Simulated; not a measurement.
# Ga2Si2Cd2, r2SCAN: a self-consistent calculation at fixed positions

Program: an electronic-structure code (development build), plane waves with its own PAW datasets. The cell is a known structure type with other elements put in, at an estimated volume. It was generated, and needn't be a real material.

## Input

Lengths are in Å, energies in eV and positions fractional. Keys for the starting density, mixing and convergence are left out.

```yaml
crystal:
  lattice:
    - [2.052794, 3.555541, 0.0]
    - [-2.052794, 3.555541, 0.0]
    - [0.0, 0.0, 9.061868]
  atoms:
    - { symbol: Ga, position: [0.0, 0.0, 0.0] }
    - { symbol: Ga, position: [0.0, 0.0, 0.5] }
    - { symbol: Si, position: [0.3333, 0.3334, 0.25] }
    - { symbol: Si, position: [0.6666, 0.6667, 0.75] }
    - { symbol: Cd, position: [0.3333, 0.3334, 0.75] }
    - { symbol: Cd, position: [0.6666, 0.6667, 0.25] }
kpoints:
  mp_grid: { grid: [5, 5, 2], shift: [0.0, 0.0, 0.0] }
magnetization:
  spin_polarized: false
scf:
  occupations: { method: fermi_dirac }
  lower_state_search: "off"
hamiltonian:
  pseudopotentials: { kind: paw }
  xc: r2scan
basis:
  ecutwfc: 500
```

## Result

- Free energy: -25390.7126 eV per cell, -4231.7854 eV per atom (its zero depends on the PAW datasets)
- Energy extrapolated to zero smearing: -25390.6710 eV per cell
- Valence electrons: 74
- k-points at the start of the run: 18
- Spin: not polarised

Electrons near each atom are the smooth valence density's integral over a sphere (radii in Å: Ga 1.40, Si 1.40, Cd 1.40). The spheres may overlap, only waves up to 11 Å⁻¹ are summed, and the values aren't ionic charges.

| Atom | Electrons |
|---|---|
| Ga 1 | 11.59 |
| Ga 2 | 11.59 |
| Si 3 | 3.46 |
| Si 4 | 3.46 |
| Cd 5 | 19.15 |
| Cd 6 | 19.15 |

Long-wave Fourier components of the smooth valence density, as its integral over the cell times exp(-iG·r), in electrons:

| h k l | d, Å | Re | Im |
|---|---|---|---|
| 0 0 2 | 4.531 | -16.1 | 0.00 |
| 0 1 0 | 3.555 | 3.19 | 0.01 |
| 1 0 0 | 3.555 | 3.19 | -0.01 |
| 1 1 0 | 3.555 | 3.20 | 0.00 |
| 0 1 1 | 3.310 | 22.4 | -0.01 |
| 0 1 -1 | 3.310 | -22.4 | 0.01 |
| 1 0 1 | 3.310 | 22.4 | 0.01 |
| 1 0 -1 | 3.310 | -22.4 | -0.01 |
| 1 1 1 | 3.310 | -22.4 | 0.00 |
| 1 1 -1 | 3.310 | 22.4 | 0.00 |
| 0 1 2 | 2.797 | 31.0 | 0.00 |
| 0 1 -2 | 2.797 | 31.0 | 0.00 |
| 1 0 2 | 2.797 | 31.0 | 0.00 |
| 1 0 -2 | 2.797 | 31.0 | 0.00 |

This state isn't known to be the ground state.
